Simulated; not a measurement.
# Sr2Ag2As2, PBE: a self-consistent calculation at fixed positions

Program: an electronic-structure code (development build), plane waves with its own PAW datasets. The cell matches entry 7209311 of the Crystallography Open Database, at 0.986 times its volume per atom.

## Input

Lengths are in Å, energies in eV and positions fractional. Keys for the starting density, mixing and convergence are left out.

```yaml
crystal:
  lattice:
    - [4.507031, 0.0, 0.0]
    - [-2.253516, 3.903204, 0.0]
    - [0.0, 0.0, 8.250783]
  atoms:
    - { symbol: Sr, position: [0.0, 0.0, 0.0] }
    - { symbol: Sr, position: [0.0, 0.0, 0.5] }
    - { symbol: Ag, position: [0.3333, 0.6667, 0.75] }
    - { symbol: Ag, position: [0.6666, 0.3333, 0.25] }
    - { symbol: As, position: [0.3333, 0.6667, 0.25] }
    - { symbol: As, position: [0.6666, 0.3333, 0.75] }
kpoints:
  mp_grid: { grid: [5, 5, 2], shift: [0.0, 0.0, 0.5] }
magnetization:
  spin_polarized: false
scf:
  occupations: { method: cold, width: 0.0103 }
  lower_state_search: "off"
hamiltonian:
  pseudopotentials: { kind: paw }
  xc: pbe
basis:
  ecutwfc: 420
```

## Result

- Free energy: -31986.4934 eV per cell, -5331.0822 eV per atom (its zero depends on the PAW datasets)
- Energy extrapolated to zero smearing: -31986.4934 eV per cell
- Valence electrons: 88
- k-points at the start of the run: 9
- Spin: not polarised

Electrons near each atom are the smooth valence density's integral over a sphere (radii in Å: Sr 1.40, Ag 1.40, As 1.40). The spheres may overlap, only waves up to 11 Å⁻¹ are summed, and the values aren't ionic charges.

| Atom | Electrons |
|---|---|
| Sr 1 | 8.04 |
| Sr 2 | 8.04 |
| Ag 3 | 18.18 |
| Ag 4 | 18.18 |
| As 5 | 14.16 |
| As 6 | 14.16 |

Long-wave Fourier components of the smooth valence density, as its integral over the cell times exp(-iG·r), in electrons:

| h k l | d, Å | Re | Im |
|---|---|---|---|
| 0 0 2 | 4.125 | -41.6 | 0.00 |
| 0 1 0 | 3.903 | -14.5 | 0.00 |
| 1 -1 0 | 3.903 | -14.5 | -0.01 |
| 1 0 0 | 3.903 | -14.5 | -0.01 |
| 0 1 1 | 3.528 | -4.93 | 0.00 |
| 0 1 -1 | 3.528 | 4.93 | 0.00 |
| 1 0 1 | 3.528 | 4.93 | 0.00 |
| 1 0 -1 | 3.528 | -4.93 | 0.00 |
| 1 -1 1 | 3.528 | -4.93 | 0.00 |
| 1 -1 -1 | 3.528 | 4.93 | 0.00 |
| 0 1 2 | 2.835 | 30.4 | 0.00 |
| 0 1 -2 | 2.835 | 30.4 | 0.00 |
| 1 0 2 | 2.835 | 30.4 | 0.01 |
| 1 0 -2 | 2.835 | 30.4 | 0.01 |

This state isn't known to be the ground state.
